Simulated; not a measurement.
# S6Tb2Nd2, PBE: a self-consistent calculation at fixed positions

Program: an electronic-structure code (development build), plane waves with its own PAW datasets. The cell is a known structure type with other elements put in, then strained and with its atoms displaced. It was generated, and needn't be a real material.

## Input

Lengths are in Å, energies in eV and positions fractional. Keys for the starting density, mixing and convergence are left out.

```yaml
crystal:
  lattice:
    - [3.715415, 0.002311, -0.001413]
    - [1.853941, -6.233418, 0.092254]
    - [0.003482, 0.140492, -9.453775]
  atoms:
    - { symbol: S, position: [0.143889, 0.793467, 0.748442] }
    - { symbol: S, position: [0.888211, 0.176369, 0.246759] }
    - { symbol: Tb, position: [0.969047, 0.987858, 0.995085] }
    - { symbol: Tb, position: [0.981043, 0.998796, 0.512636] }
    - { symbol: S, position: [0.357326, 0.305046, 0.945015] }
    - { symbol: S, position: [0.62769, 0.707577, 0.421232] }
    - { symbol: S, position: [0.670763, 0.738174, 0.06118] }
    - { symbol: S, position: [0.36804, 0.286506, 0.566165] }
    - { symbol: Nd, position: [0.772283, 0.508459, 0.768559] }
    - { symbol: Nd, position: [0.335999, 0.477845, 0.219568] }
kpoints:
  mp_grid: { grid: [5, 3, 2], shift: [0.5, 0.0, 0.0] }
magnetization:
  spin_polarized: true
scf:
  occupations: { method: fermi_dirac }
hamiltonian:
  pseudopotentials: { kind: paw }
  xc: pbe
basis:
  ecutwfc: 420
```

## Result

- Free energy: -39980.2690 eV per cell, -3998.0269 eV per atom (its zero depends on the PAW datasets)
- Energy extrapolated to zero smearing: -39980.0864 eV per cell
- Valence electrons: 102
- k-points at the start of the run: 16
- Spin: collinear
- Total spin moment of the cell: about 6.2 μB

Electrons near each atom are the smooth valence density's integral over a sphere (radii in Å: S 1.32, Tb 1.40, Nd 1.40). The spheres may overlap, only waves up to 11 Å⁻¹ are summed, and the values aren't ionic charges. The spin moments are the program's own, from other spheres that don't overlap.

| Atom | Electrons | Spin moment, μB |
|---|---|---|
| S 1 | 5.61 | -0.03 |
| S 2 | 5.55 | -0.04 |
| Tb 3 | 17.03 | -5.81 |
| Tb 4 | 16.83 | 5.88 |
| S 5 | 5.48 | -0.04 |
| S 6 | 5.36 | -0.01 |
| S 7 | 5.59 | -0.03 |
| S 8 | 5.42 | -0.01 |
| Nd 9 | 11.62 | 3.01 |
| Nd 10 | 11.64 | 2.95 |

Long-wave Fourier components of the smooth valence density, as its integral over the cell times exp(-iG·r), in electrons:

| h k l | d, Å | Re | Im |
|---|---|---|---|
| 0 0 1 | 9.451 | 4.37 | 1.48 |
| 0 1 0 | 6.232 | 9.30 | 0.98 |
| 0 1 -1 | 5.276 | 0.64 | 0.70 |
| 0 1 1 | 5.133 | -6.32 | 1.47 |
| 0 0 2 | 4.725 | 14.1 | -2.92 |
| 0 1 -2 | 3.821 | 39.4 | 2.09 |
| 0 1 2 | 3.713 | 35.5 | -0.01 |
| 1 0 0 | 3.562 | 18.7 | 4.93 |
| 1 1 0 | 3.559 | 24.8 | 5.63 |
| 1 0 1 | 3.343 | -5.20 | 6.84 |
| 1 1 -1 | 3.340 | -8.14 | 5.66 |
| 1 0 -1 | 3.323 | 5.18 | -4.70 |
| 1 1 1 | 3.322 | 6.42 | 0.74 |
| 0 0 3 | 3.150 | -4.52 | 2.94 |

A later search on this cell and these settings reached a state 1.1 meV per atom lower, so the state above isn't the ground state. An open f shell has many self-consistent states, and a run often ends in a higher one.
